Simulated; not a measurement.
# Ni5Yb, PBE: a self-consistent calculation at fixed positions

Program: an electronic-structure code (development build), plane waves with its own PAW datasets. The cell is a known structure type with other elements put in, then strained and with its atoms displaced. It was generated, and needn't be a real material.

## Input

Lengths are in Å, energies in eV and positions fractional. Keys for the starting density, mixing and convergence are left out.

```yaml
crystal:
  lattice:
    - [5.014481, -0.012178, 0.038468]
    - [-2.517787, 4.335817, 0.001298]
    - [0.030964, 0.019084, 4.002995]
  atoms:
    - { symbol: Ni, position: [0.318083, 0.675658, 0.978042] }
    - { symbol: Ni, position: [0.656254, 0.33379, 0.96793] }
    - { symbol: Ni, position: [0.517306, 0.013983, 0.488945] }
    - { symbol: Ni, position: [0.486015, 0.495684, 0.505525] }
    - { symbol: Ni, position: [0.96934, 0.494555, 0.512247] }
    - { symbol: Yb, position: [0.975782, 0.958728, 0.008282] }
kpoints:
  mp_grid: { grid: [4, 4, 5], shift: [0.0, 0.0, 0.0] }
magnetization:
  spin_polarized: false
scf:
  occupations: { method: fermi_dirac }
  lower_state_search: "off"
hamiltonian:
  pseudopotentials: { kind: paw }
  xc: pbe
basis:
  ecutwfc: 420
```

## Result

- Free energy: -42994.4689 eV per cell, -7165.7448 eV per atom (its zero depends on the PAW datasets)
- Energy extrapolated to zero smearing: -42994.2211 eV per cell
- Valence electrons: 114
- k-points at the start of the run: 42
- Spin: not polarised

Electrons near each atom are the smooth valence density's integral over a sphere (radii in Å: Ni 1.38, Yb 1.40). The spheres may overlap, only waves up to 11 Å⁻¹ are summed, and the values aren't ionic charges.

| Atom | Electrons |
|---|---|
| Ni 1 | 17.70 |
| Ni 2 | 17.82 |
| Ni 3 | 17.79 |
| Ni 4 | 17.75 |
| Ni 5 | 17.83 |
| Yb 6 | 22.04 |

Long-wave Fourier components of the smooth valence density, as its integral over the cell times exp(-iG·r), in electrons:

| h k l | d, Å | Re | Im |
|---|---|---|---|
| 1 -1 0 | 4.348 | -12.7 | -5.13 |
| 1 0 0 | 4.330 | -11.6 | 5.05 |
| 0 1 0 | 4.330 | -11.7 | 3.14 |
| 0 0 1 | 4.003 | 3.35 | 4.82 |
| 1 0 1 | 2.966 | 16.3 | -3.21 |
| 1 -1 1 | 2.958 | 16.3 | -4.99 |
| 0 1 1 | 2.953 | 17.4 | 1.23 |
| 1 -1 -1 | 2.932 | 14.1 | 0.66 |
| 0 1 -1 | 2.925 | 15.6 | 12.1 |
| 1 0 -1 | 2.913 | 17.1 | 0.05 |
| 2 -1 0 | 2.507 | 27.0 | -2.33 |
| 1 -2 0 | 2.507 | 25.4 | -1.48 |
| 1 1 0 | 2.496 | 25.9 | 8.05 |
| 2 -2 0 | 2.174 | 36.1 | -0.45 |

This state isn't known to be the ground state.
